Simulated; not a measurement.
# S, r2SCAN: a self-consistent calculation at fixed positions

Program: an electronic-structure code (development build), plane waves with its own PAW datasets. The system is an isolated atom, molecule or cluster in a periodic box.

## Input

Lengths are in Å, energies in eV and positions fractional. Keys for the starting density, mixing and convergence are left out.

```yaml
crystal:
  lattice:
    - [10.040622, 0.0, 0.0]
    - [0.0, 11.649297, 0.0]
    - [0.0, 0.0, 10.847126]
  atoms:
    - { symbol: S, position: [0.477161, 0.675552, 0.422973] }
kpoints:
  mp_grid: { grid: [1, 1, 1], shift: [0.0, 0.0, 0.0] }
magnetization:
  spin_polarized: false
scf:
  occupations: { method: fermi_dirac }
  lower_state_search: "off"
hamiltonian:
  pseudopotentials: { kind: paw }
  xc: r2scan
basis:
  ecutwfc: 500
```

## Result

- Free energy: -901.7075 eV per cell, -901.7075 eV per atom (its zero depends on the PAW datasets)
- Energy extrapolated to zero smearing: -901.5165 eV per cell
- Valence electrons: 6
- k-points at the start of the run: 1
- Spin: not polarised

Electrons near each atom are the smooth valence density's integral over a sphere (radii in Å: S 1.32). The spheres may overlap, only waves up to 11 Å⁻¹ are summed, and the values aren't ionic charges.

| Atom | Electrons |
|---|---|
| S 1 | 4.69 |

Long-wave Fourier components of the smooth valence density, as its integral over the cell times exp(-iG·r), in electrons:

| h k l | d, Å | Re | Im |
|---|---|---|---|
| 0 1 0 | 11.649 | -2.54 | 5.04 |
| 0 0 1 | 10.847 | -4.95 | -2.60 |
| 1 0 0 | 10.041 | -5.47 | -0.79 |
| 0 1 1 | 7.939 | 4.28 | -3.05 |
| 0 1 -1 | 7.939 | -0.09 | -5.26 |
| 1 1 0 | 7.606 | 2.98 | -4.26 |
| 1 -1 0 | 7.606 | 1.66 | 4.93 |
| 1 0 1 | 7.368 | 4.17 | 3.02 |
| 1 0 -1 | 7.368 | 4.86 | -1.72 |
| 1 1 1 | 6.227 | -4.31 | 2.22 |
| 1 1 -1 | 6.227 | -0.62 | 4.81 |
| 1 -1 1 | 6.227 | 0.77 | -4.79 |
| 1 -1 -1 | 6.227 | -3.51 | -3.35 |
| 0 2 0 | 5.825 | -2.80 | -3.79 |

This state isn't known to be the ground state.
